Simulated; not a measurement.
# Pb2Sb2O4Cl2, PBEsol: a self-consistent calculation at fixed positions

Program: an electronic-structure code (development build), plane waves with its own PAW datasets. The cell is strained, with displaced atoms. It was generated, and needn't be a real material.

## Input

Lengths are in Å, energies in eV and positions fractional. Keys for the starting density, mixing and convergence are left out.

```yaml
crystal:
  lattice:
    - [5.661866, -0.044318, -0.040242]
    - [2.87936, -6.114835, -0.032269]
    - [0.039128, -0.01081, -5.446631]
  atoms:
    - { symbol: Pb, position: [0.386418, 0.240472, 0.701081] }
    - { symbol: Pb, position: [0.625524, 0.74948, 0.254382] }
    - { symbol: Sb, position: [0.05875, 0.865306, 0.784146] }
    - { symbol: Sb, position: [0.926434, 0.131921, 0.242453] }
    - { symbol: O, position: [0.180958, 0.020601, 0.025708] }
    - { symbol: O, position: [0.835763, 0.972852, 0.524714] }
    - { symbol: O, position: [0.787086, 0.014092, 0.975626] }
    - { symbol: O, position: [0.179405, 0.996554, 0.512561] }
    - { symbol: Cl, position: [0.727047, 0.500063, 0.711868] }
    - { symbol: Cl, position: [0.215619, 0.544268, 0.262679] }
kpoints:
  mp_grid: { grid: [4, 3, 4], shift: [0.0, 0.5, 0.0] }
magnetization:
  spin_polarized: false
scf:
  occupations: { method: cold, width: 0.0163 }
  lower_state_search: "off"
hamiltonian:
  pseudopotentials: { kind: paw }
  xc: pbesol
total_charge: 1
basis:
  ecutwfc: 420
```

## Result

- Free energy: -40697.4026 eV per cell, -4069.7403 eV per atom (its zero depends on the PAW datasets)
- Energy extrapolated to zero smearing: -40697.4025 eV per cell
- Valence electrons: 95
- k-points at the start of the run: 26
- Spin: not polarised

Electrons near each atom are the smooth valence density's integral over a sphere (radii in Å: Pb 1.40, Sb 1.40, O 0.95, Cl 1.28). The spheres may overlap, only waves up to 11 Å⁻¹ are summed, and the values aren't ionic charges.

| Atom | Electrons |
|---|---|
| Pb 1 | 11.70 |
| Pb 2 | 11.69 |
| Sb 3 | 14.29 |
| Sb 4 | 13.99 |
| O 5 | 5.88 |
| O 6 | 5.81 |
| O 7 | 5.89 |
| O 8 | 5.74 |
| Cl 9 | 6.11 |
| Cl 10 | 6.12 |

Long-wave Fourier components of the smooth valence density, as its integral over the cell times exp(-iG·r), in electrons:

| h k l | d, Å | Re | Im |
|---|---|---|---|
| 0 1 0 | 6.092 | 28.2 | 1.68 |
| 0 0 1 | 5.446 | -2.38 | 0.36 |
| 1 1 0 | 5.165 | 15.6 | 1.49 |
| 1 0 0 | 5.103 | 15.1 | 1.77 |
| 0 1 1 | 4.068 | 7.05 | 3.11 |
| 0 1 -1 | 4.053 | -0.75 | 0.37 |
| 1 1 1 | 3.775 | -10.5 | 0.13 |
| 1 0 1 | 3.745 | 12.9 | -0.29 |
| 1 1 -1 | 3.721 | 17.0 | -0.87 |
| 1 0 -1 | 3.703 | -6.36 | 2.03 |
| 1 2 0 | 3.325 | 20.9 | 0.91 |
| 1 -1 0 | 3.276 | 23.2 | -0.95 |
| 0 2 0 | 3.046 | 7.19 | -3.11 |
| 1 2 1 | 2.852 | -34.9 | -1.73 |

This state isn't known to be the ground state.
